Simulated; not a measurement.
# SmLi2SbO6, PBE: a self-consistent calculation at fixed positions

Program: an electronic-structure code (development build), plane waves with its own PAW datasets. The cell is a known structure type with other elements put in, at an estimated volume. It was generated, and needn't be a real material.

## Input

Lengths are in Å, energies in eV and positions fractional. Keys for the starting density, mixing and convergence are left out.

```yaml
crystal:
  lattice:
    - [0.0, 3.83762655, 3.83762655]
    - [3.83762655, 0.0, 3.83762655]
    - [3.83762655, 3.83762655, 0.0]
  atoms:
    - { symbol: Sm, position: [0.5, 0.5, 0.5], spin: 0.27 }
    - { symbol: Li, position: [0.25, 0.25, 0.25], spin: 0.27 }
    - { symbol: Li, position: [0.75, 0.75, 0.75], spin: 0.27 }
    - { symbol: Sb, position: [0.0, 0.0, 0.0], spin: 0.27 }
    - { symbol: O, position: [0.765, 0.235, 0.235], spin: 0.27 }
    - { symbol: O, position: [0.235, 0.765, 0.235], spin: 0.27 }
    - { symbol: O, position: [0.235, 0.765, 0.765], spin: 0.27 }
    - { symbol: O, position: [0.765, 0.235, 0.765], spin: 0.27 }
    - { symbol: O, position: [0.235, 0.235, 0.765], spin: 0.27 }
    - { symbol: O, position: [0.765, 0.765, 0.235], spin: 0.27 }
kpoints:
  mp_grid: { grid: [4, 4, 4], shift: [0.0, 0.0, 0.0] }
magnetization:
  spin_polarized: true
scf:
  occupations: { method: fermi_dirac }
  lower_state_search: "off"
hamiltonian:
  pseudopotentials: { kind: paw }
  xc: pbe
basis:
  ecutwfc: 420
```

## Result

- Free energy: -18540.0994 eV per cell, -1854.0099 eV per atom (its zero depends on the PAW datasets)
- Valence electrons: 73
- Spin: collinear
- Total spin moment of the cell: about -3.0 μB

Electrons near each atom are the smooth valence density's integral over a sphere (radii in Å: Sm 1.40, Li 1.40, Sb 1.40, O 0.95). The spheres may overlap, only waves up to 11 Å⁻¹ are summed, and the values aren't ionic charges. The spin moments are the program's own, from other spheres that don't overlap.

| Atom | Electrons | Spin moment, μB |
|---|---|---|
| Sm 1 | 14.69 | -3.92 |
| Li 2 | 2.32 | 0.00 |
| Li 3 | 2.32 | 0.00 |
| Sb 4 | 15.95 | 0.01 |
| O 5 | 5.86 | 0.17 |
| O 6 | 5.86 | 0.17 |
| O 7 | 5.86 | 0.17 |
| O 8 | 5.86 | 0.17 |
| O 9 | 5.86 | 0.17 |
| O 10 | 5.86 | 0.17 |

Long-wave Fourier components of the smooth valence density, as its integral over the cell times exp(-iG·r), in electrons:

| h k l | d, Å | Re | Im |
|---|---|---|---|
| 0 0 1 | 4.431 | 2.57 | 0.00 |
| 0 1 0 | 4.431 | 2.57 | 0.00 |
| 1 0 0 | 4.431 | 2.57 | 0.00 |
| 1 1 1 | 4.431 | 2.57 | 0.00 |
| 0 1 1 | 3.838 | 27.3 | 0.00 |
| 1 0 1 | 3.838 | 27.3 | 0.00 |
| 1 1 0 | 3.838 | 27.3 | 0.00 |
| 0 1 -1 | 2.714 | 11.0 | 0.00 |
| 1 0 -1 | 2.714 | 11.0 | 0.00 |
| 1 1 2 | 2.714 | 11.0 | 0.00 |
| 1 2 1 | 2.714 | 11.0 | 0.00 |
| 1 -1 0 | 2.714 | 11.0 | 0.00 |
| 2 1 1 | 2.714 | 11.0 | 0.00 |
| 0 0 2 | 2.216 | -11.0 | 0.00 |

This state isn't known to be the ground state. An open f shell has many self-consistent states, and a run often ends in a higher one.
